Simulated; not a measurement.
# CeSi2Cr2C, PBE: a self-consistent calculation at fixed positions

Program: an electronic-structure code (development build), plane waves with its own PAW datasets. The cell is strained, with displaced atoms. It was generated, and needn't be a real material.

## Input

Lengths are in Å, energies in eV and positions fractional. Keys for the starting density, mixing and convergence are left out.

```yaml
crystal:
  lattice:
    - [3.867116, -0.027152, -0.058658]
    - [-0.027152, 4.091651, 0.109752]
    - [-0.077261, 0.144558, 5.230452]
  atoms:
    - { symbol: Ce, position: [0.066745, 0.030948, 0.976046] }
    - { symbol: Si, position: [0.516784, 0.518104, 0.20157] }
    - { symbol: Si, position: [0.539532, 0.5159, 0.77213] }
    - { symbol: Cr, position: [0.942959, 0.439951, 0.554376] }
    - { symbol: Cr, position: [0.449032, 0.988782, 0.552544] }
    - { symbol: C, position: [0.970964, 0.030243, 0.495142] }
kpoints:
  mp_grid: { grid: [5, 5, 4], shift: [0.5, 0.0, 0.0] }
magnetization:
  spin_polarized: true
scf:
  occupations: { method: fermi_dirac }
hamiltonian:
  pseudopotentials: { kind: paw }
  xc: pbe
basis:
  ecutwfc: 420
```

## Result

- Free energy: -14853.2359 eV per cell, -2475.5393 eV per atom (its zero depends on the PAW datasets)
- Energy extrapolated to zero smearing: -14853.1413 eV per cell
- Valence electrons: 52
- k-points at the start of the run: 51
- Spin: collinear, with every site's spin moment under 0.01 μB

Electrons near each atom are the smooth valence density's integral over a sphere (radii in Å: Ce 1.40, Si 1.40, Cr 1.40, C 1.06). The spheres may overlap, only waves up to 11 Å⁻¹ are summed, and the values aren't ionic charges.

| Atom | Electrons |
|---|---|
| Ce 1 | 9.59 |
| Si 2 | 3.55 |
| Si 3 | 4.45 |
| Cr 4 | 14.58 |
| Cr 5 | 14.25 |
| C 6 | 4.11 |

Long-wave Fourier components of the smooth valence density, as its integral over the cell times exp(-iG·r), in electrons:

| h k l | d, Å | Re | Im |
|---|---|---|---|
| 0 0 1 | 5.223 | -16.6 | 9.36 |
| 0 1 0 | 4.087 | 6.44 | -4.84 |
| 1 0 0 | 3.866 | 5.00 | -1.08 |
| 0 1 1 | 3.307 | 2.54 | 3.14 |
| 1 0 -1 | 3.152 | 1.66 | -3.37 |
| 0 1 -1 | 3.137 | -0.01 | 1.66 |
| 1 0 1 | 3.064 | 1.49 | -2.04 |
| 1 -1 0 | 2.826 | -9.97 | -2.31 |
| 1 1 0 | 2.791 | -7.76 | -12.4 |
| 0 0 2 | 2.611 | 17.2 | -9.71 |
| 1 -1 -1 | 2.549 | 16.2 | 5.33 |
| 1 1 1 | 2.478 | 16.9 | 2.33 |
| 1 1 -1 | 2.446 | 10.1 | 10.4 |
| 1 -1 1 | 2.426 | 16.9 | -4.34 |

This state isn't known to be the ground state. An open f shell has many self-consistent states, and a run often ends in a higher one.
